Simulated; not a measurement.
# Sm2Rb2O4, PBE: a self-consistent calculation at fixed positions

Program: an electronic-structure code (development build), plane waves with its own PAW datasets. The cell is a known structure type with other elements put in, at an estimated volume. It was generated, and needn't be a real material.

## Input

Lengths are in Å, energies in eV and positions fractional. Keys for the starting density, mixing and convergence are left out.

```yaml
crystal:
  lattice:
    - [1.77489401, 1.02473721, 6.46951591]
    - [-1.774893, 3.07421264, 0.0]
    - [5.32468, -1.02473721, -6.46951591]
  atoms:
    - { symbol: Sm, position: [0.0, 0.5, 0.5], spin: 5, spin_axis: [1.0, 0.0, 0.0] }
    - { symbol: Sm, position: [0.5, 0.5, 0.0], spin: 5, spin_axis: [-0.5, 0.86602, 0.0] }
    - { symbol: Rb, position: [0.0, 0.0, 0.0] }
    - { symbol: Rb, position: [0.5, 0.0, 0.5] }
    - { symbol: O, position: [0.44, 0.78, 0.78] }
    - { symbol: O, position: [0.94, 0.78, 0.28] }
    - { symbol: O, position: [0.06, 0.22, 0.72] }
    - { symbol: O, position: [0.56, 0.22, 0.22] }
kpoints:
  mp_grid: { grid: [4, 6, 3], shift: [0.5, 0.0, 0.5] }
magnetization:
  noncollinear: true
  spin_orbit: false
scf:
  occupations: { method: gaussian, width: 0.0152 }
hamiltonian:
  pseudopotentials: { kind: paw }
  xc: pbe
basis:
  ecutwfc: 420
```

## Result

- Free energy: -25302.2733 eV per cell, -3162.7842 eV per atom (its zero depends on the PAW datasets)
- Energy extrapolated to zero smearing: -25302.2732 eV per cell
- Valence electrons: 74
- k-points at the start of the run: 72 (the crystal's symmetry wasn't imposed)
- Spin: spinor wavefunctions
- Total spin moment of the cell: about (5.0, 8.7, 0.0) μB

Electrons near each atom are the smooth valence density's integral over a sphere (radii in Å: Sm 1.40, Rb 1.40, O 0.95). The spheres may overlap, only waves up to 11 Å⁻¹ are summed, and the values aren't ionic charges. The spin moments are the program's own, under a smooth weight round each atom that overlaps its neighbours', so an atom can show some of a neighbour's spin and they needn't add up to the total.

| Atom | Electrons | Spin moment (x, y, z), μB |
|---|---|---|
| Sm 1 | 13.95 | 2.42, 4.18, 0.00 |
| Sm 2 | 13.95 | 2.41, 4.19, 0.00 |
| Rb 3 | 7.51 | 0.00, 0.00, 0.00 |
| Rb 4 | 7.51 | 0.00, 0.00, 0.00 |
| O 5 | 5.67 | 0.02, 0.04, 0.00 |
| O 6 | 5.67 | 0.03, 0.05, 0.00 |
| O 7 | 5.67 | 0.03, 0.05, 0.00 |
| O 8 | 5.67 | 0.02, 0.04, 0.00 |

Long-wave Fourier components of the smooth valence density, as the integral over the cell of the density times exp(-iG·r), in electrons:

| h k l | d, Å | Re | Im |
|---|---|---|---|
| 1 0 -1 | 6.470 | -25.1 | 0.00 |
| 2 0 -2 | 3.235 | 19.4 | 0.00 |
| 0 1 0 | 3.036 | -5.61 | 0.00 |
| 1 0 1 | 3.036 | -5.61 | 0.00 |
| 0 1 -2 | 3.036 | -5.61 | 0.00 |
| 1 1 -1 | 2.931 | 8.31 | 0.00 |
| 0 0 2 | 2.931 | 8.31 | 0.00 |
| 1 -1 1 | 2.931 | 8.31 | 0.00 |
| 1 -1 -1 | 2.597 | 33.8 | 0.00 |
| 2 0 0 | 2.597 | 33.8 | 0.00 |
| 1 1 -3 | 2.597 | 33.8 | 0.00 |
| 2 1 -2 | 2.410 | 4.42 | 0.00 |
| 1 0 -3 | 2.410 | 4.43 | 0.00 |
| 2 -1 0 | 2.410 | 4.42 | 0.00 |

This state isn't known to be the ground state. An open f shell has many self-consistent states, and a run often ends in a higher one.
